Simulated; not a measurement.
# KCl, r2SCAN: a self-consistent calculation at fixed positions

Program: an electronic-structure code (development build), plane waves with its own PAW datasets. The cell is strained, with displaced atoms. It was generated, and needn't be a real material.

## Input

Lengths are in Å, energies in eV and positions fractional. Keys for the starting density, mixing and convergence are left out.

```yaml
crystal:
  lattice:
    - [-0.025418, 3.152427, 3.183058]
    - [3.198792, -0.087494, 3.245134]
    - [3.091225, 3.106936, 0.020072]
  atoms:
    - { symbol: K, position: [0.853977, 0.025028, 0.154389] }
    - { symbol: Cl, position: [0.400039, 0.532324, 0.504728] }
kpoints:
  mp_grid: { grid: [5, 5, 5], shift: [0.0, 0.0, 0.0] }
magnetization:
  spin_polarized: false
scf:
  occupations: { method: methfessel_paxton, width: 0.0202 }
  lower_state_search: "off"
hamiltonian:
  pseudopotentials: { kind: paw }
  xc: r2scan
basis:
  ecutwfc: 500
```

## Result

- Free energy: -2630.2410 eV per cell, -1315.1205 eV per atom (its zero depends on the PAW datasets)
- Energy extrapolated to zero smearing: -2630.2410 eV per cell
- Valence electrons: 16
- k-points at the start of the run: 63
- Spin: not polarised

Electrons near each atom are the smooth valence density's integral over a sphere (radii in Å: K 1.40, Cl 1.28). The spheres may overlap, only waves up to 11 Å⁻¹ are summed, and the values aren't ionic charges.

| Atom | Electrons |
|---|---|
| K 1 | 7.86 |
| Cl 2 | 6.25 |

Long-wave Fourier components of the smooth valence density, as its integral over the cell times exp(-iG·r), in electrons:

| h k l | d, Å | Re | Im |
|---|---|---|---|
| 0 1 0 | 3.769 | 1.35 | 0.01 |
| 1 0 0 | 3.673 | -0.10 | 2.02 |
| 1 1 1 | 3.633 | 1.59 | -2.96 |
| 0 0 1 | 3.602 | -1.16 | -4.70 |
| 1 1 0 | 3.203 | 7.45 | 5.30 |
| 1 0 1 | 3.171 | 8.49 | 1.91 |
| 0 1 1 | 3.155 | 6.01 | -5.65 |
| 1 -1 0 | 2.285 | 3.14 | 4.74 |
| 1 2 1 | 2.277 | 5.41 | -0.92 |
| 0 1 -1 | 2.268 | 4.48 | 2.30 |
| 2 1 1 | 2.240 | 3.73 | 3.99 |
| 1 0 -1 | 2.220 | 0.41 | 4.50 |
| 1 1 2 | 2.191 | 3.02 | -2.54 |
| 1 2 0 | 1.955 | 1.13 | 1.33 |

This state isn't known to be the ground state.
